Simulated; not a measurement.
# Nd2O2, r2SCAN: a self-consistent calculation at fixed positions

Program: an electronic-structure code (development build), plane waves with its own PAW datasets. The cell is a known structure type with other elements put in, at an estimated volume. It was generated, and needn't be a real material.

## Input

Lengths are in Å, energies in eV and positions fractional. Keys for the starting density, mixing and convergence are left out.

```yaml
crystal:
  lattice:
    - [5.17454641, 2.58727321, 2.58727321]
    - [2.58727321, 5.17454641, 2.58727321]
    - [2.58727321, 2.58727321, 5.17454641]
  atoms:
    - { symbol: Nd, position: [0.0, 0.0, 0.0], spin: 4.0 }
    - { symbol: Nd, position: [0.5, 0.5, 0.5], spin: 4.0 }
    - { symbol: O, position: [0.25, 0.25, 0.25] }
    - { symbol: O, position: [0.75, 0.75, 0.75] }
kpoints:
  mp_grid: { grid: [6, 6, 6], shift: [0.0, 0.0, 0.0] }
magnetization:
  spin_polarized: true
scf:
  occupations: { method: fermi_dirac }
hamiltonian:
  pseudopotentials: { kind: paw }
  xc: r2scan
basis:
  ecutwfc: 500
```

## Result

- Free energy: -15834.8917 eV per cell, -3958.7229 eV per atom (its zero depends on the PAW datasets)
- Energy extrapolated to zero smearing: -15834.8346 eV per cell
- Valence electrons: 40
- k-points at the start of the run: 112 (the crystal's symmetry wasn't imposed)
- Spin: collinear
- Total spin moment of the cell: about 7.3 μB

Electrons near each atom are the smooth valence density's integral over a sphere (radii in Å: Nd 1.40, O 0.95). The spheres may overlap, only waves up to 11 Å⁻¹ are summed, and the values aren't ionic charges. The spin moments are the program's own, from other spheres that don't overlap.

| Atom | Electrons | Spin moment, μB |
|---|---|---|
| Nd 1 | 11.62 | 3.37 |
| Nd 2 | 11.62 | 3.37 |
| O 3 | 5.65 | -0.05 |
| O 4 | 5.65 | -0.05 |

Long-wave Fourier components of the smooth valence density, as its integral over the cell times exp(-iG·r), in electrons:

| h k l | d, Å | Re | Im |
|---|---|---|---|
| 2 2 2 | 2.987 | 4.18 | 0.00 |
| 0 1 1 | 2.987 | 4.17 | 0.00 |
| 1 0 1 | 2.987 | 4.17 | 0.00 |
| 1 1 0 | 2.987 | 4.17 | 0.00 |
| 1 2 1 | 2.587 | 19.0 | 0.00 |
| 1 1 2 | 2.587 | 19.0 | 0.00 |
| 2 1 1 | 2.587 | 19.0 | 0.00 |
| 2 3 3 | 1.829 | 10.2 | 0.00 |
| 3 2 3 | 1.829 | 10.2 | 0.00 |
| 3 3 2 | 1.829 | 10.2 | 0.00 |
| 1 -1 0 | 1.829 | 10.2 | 0.00 |
| 1 0 -1 | 1.829 | 10.2 | 0.00 |
| 0 1 -1 | 1.829 | 10.2 | 0.00 |
| 3 3 4 | 1.560 | -1.05 | 0.00 |

This state isn't known to be the ground state. An open f shell has many self-consistent states, and a run often ends in a higher one.
